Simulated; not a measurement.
# Si2As2Ta2, PBE: a self-consistent calculation at fixed positions

Program: an electronic-structure code (development build), plane waves with its own PAW datasets. The cell matches entry 9008349 of the Crystallography Open Database, at 0.979 times its volume per atom.

## Input

Lengths are in Å, energies in eV and positions fractional. Keys for the starting density, mixing and convergence are left out.

```yaml
crystal:
  lattice:
    - [3.47451, 0.0, 0.0]
    - [0.0, 3.47451, 0.0]
    - [0.0, 0.0, 7.802008]
  atoms:
    - { symbol: Si, position: [0.0, 0.0, 0.0] }
    - { symbol: Si, position: [0.5, 0.5, 0.0] }
    - { symbol: As, position: [0.5, 0.0, 0.609] }
    - { symbol: As, position: [0.0, 0.5, 0.391] }
    - { symbol: Ta, position: [0.5, 0.0, 0.256] }
    - { symbol: Ta, position: [0.0, 0.5, 0.744] }
kpoints:
  mp_grid: { grid: [5, 5, 3], shift: [0.0, 0.0, 0.0] }
magnetization:
  spin_polarized: false
scf:
  occupations: { method: fermi_dirac }
  lower_state_search: "off"
hamiltonian:
  pseudopotentials: { kind: paw }
  xc: pbe
basis:
  ecutwfc: 420
```

## Result

- Free energy: -30851.4287 eV per cell, -5141.9048 eV per atom (its zero depends on the PAW datasets)
- Energy extrapolated to zero smearing: -30851.4107 eV per cell
- Valence electrons: 64
- k-points at the start of the run: 12
- Spin: not polarised

Electrons near each atom are the smooth valence density's integral over a sphere (radii in Å: Si 1.40, As 1.40, Ta 1.40). The spheres may overlap, only waves up to 11 Å⁻¹ are summed, and the values aren't ionic charges.

| Atom | Electrons |
|---|---|
| Si 1 | 3.89 |
| Si 2 | 3.89 |
| As 3 | 14.35 |
| As 4 | 14.35 |
| Ta 5 | 11.41 |
| Ta 6 | 11.41 |

Long-wave Fourier components of the smooth valence density, as its integral over the cell times exp(-iG·r), in electrons:

| h k l | d, Å | Re | Im |
|---|---|---|---|
| 0 0 1 | 7.802 | -15.9 | 0.00 |
| 0 0 2 | 3.901 | -8.48 | 0.00 |
| 0 1 1 | 3.174 | 0.00 | -0.84 |
| 0 1 -1 | 3.174 | 0.00 | 0.84 |
| 1 0 1 | 3.174 | 0.00 | 0.84 |
| 1 0 -1 | 3.174 | 0.00 | -0.84 |
| 0 0 3 | 2.601 | 10.9 | 0.00 |
| 0 1 2 | 2.595 | 0.00 | -17.0 |
| 0 1 -2 | 2.595 | 0.00 | 17.0 |
| 1 0 2 | 2.595 | 0.00 | 17.0 |
| 1 0 -2 | 2.595 | 0.00 | -17.0 |
| 1 1 0 | 2.457 | -26.3 | 0.00 |
| 1 -1 0 | 2.457 | -26.3 | 0.00 |
| 1 1 1 | 2.343 | 14.0 | 0.00 |

This state isn't known to be the ground state.
